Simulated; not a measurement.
# Bi2I2F2, ωPBEh: a self-consistent calculation at fixed positions

Program: an electronic-structure code (development build), plane waves with its own PAW datasets. The cell is a known structure type with other elements put in, at an estimated volume. It was generated, and needn't be a real material.

## Input

Lengths are in Å, energies in eV and positions fractional. Keys for the starting density, mixing and convergence are left out.

```yaml
crystal:
  lattice:
    - [4.211571, 0.0, 0.0]
    - [0.0, 4.211571, 0.0]
    - [0.0, 0.0, 8.74636]
  atoms:
    - { symbol: Bi, position: [0.25, 0.25, 0.16392] }
    - { symbol: Bi, position: [0.75, 0.75, 0.83608] }
    - { symbol: I, position: [0.25, 0.25, 0.66297] }
    - { symbol: I, position: [0.75, 0.75, 0.33703] }
    - { symbol: F, position: [0.75, 0.25, 0.0] }
    - { symbol: F, position: [0.25, 0.75, 0.0] }
kpoints:
  mp_grid: { grid: [3, 3, 1], shift: [0, 0, 0] }
magnetization:
  spin_polarized: false
scf:
  occupations: { method: fermi_dirac, width: 0.0397 }
hamiltonian:
  pseudopotentials: { kind: paw }
  xc: wpbeh
total_charge: 1
basis:
  ecutwfc: 420
```

## Result

The hybrid ran on the mesh above. Its free energy and density were then corrected to a 4×4×2 mesh, by adding the change that a PBE run showed between the two meshes.

- Free energy: -41429.4412 eV per cell, -6904.9069 eV per atom (its zero depends on the PAW datasets)
- Valence electrons: 77
- k-points at the start of the run: 3
- Spin: not polarised

Electrons near each atom are the smooth valence density's integral over a sphere (radii in Å: Bi 1.40, I 1.40, F 0.96). The spheres may overlap, only waves up to 11 Å⁻¹ are summed, and the values aren't ionic charges.

| Atom | Electrons |
|---|---|
| Bi 1 | 12.33 |
| Bi 2 | 12.33 |
| I 3 | 14.96 |
| I 4 | 14.96 |
| F 5 | 6.68 |
| F 6 | 6.68 |

Long-wave Fourier components of the smooth valence density, as its integral over the cell times exp(-iG·r), in electrons:

| h k l | d, Å | Re | Im |
|---|---|---|---|
| 0 0 1 | 8.746 | 11.1 | 0.00 |
| 0 0 2 | 4.373 | -9.27 | 0.00 |
| 0 1 1 | 3.795 | 4.18 | 0.00 |
| 0 1 -1 | 3.795 | -4.18 | 0.00 |
| 1 0 1 | 3.795 | 4.18 | 0.00 |
| 1 0 -1 | 3.795 | -4.18 | 0.00 |
| 0 1 2 | 3.034 | -31.9 | 0.00 |
| 0 1 -2 | 3.034 | 31.9 | 0.00 |
| 1 0 2 | 3.034 | -31.9 | 0.00 |
| 1 0 -2 | 3.034 | 31.9 | 0.00 |
| 1 1 0 | 2.978 | -24.5 | 0.00 |
| 1 -1 0 | 2.978 | 24.5 | 0.00 |
| 0 0 3 | 2.916 | 15.2 | 0.00 |
| 1 1 1 | 2.819 | 13.0 | 0.00 |

This state isn't known to be the ground state.
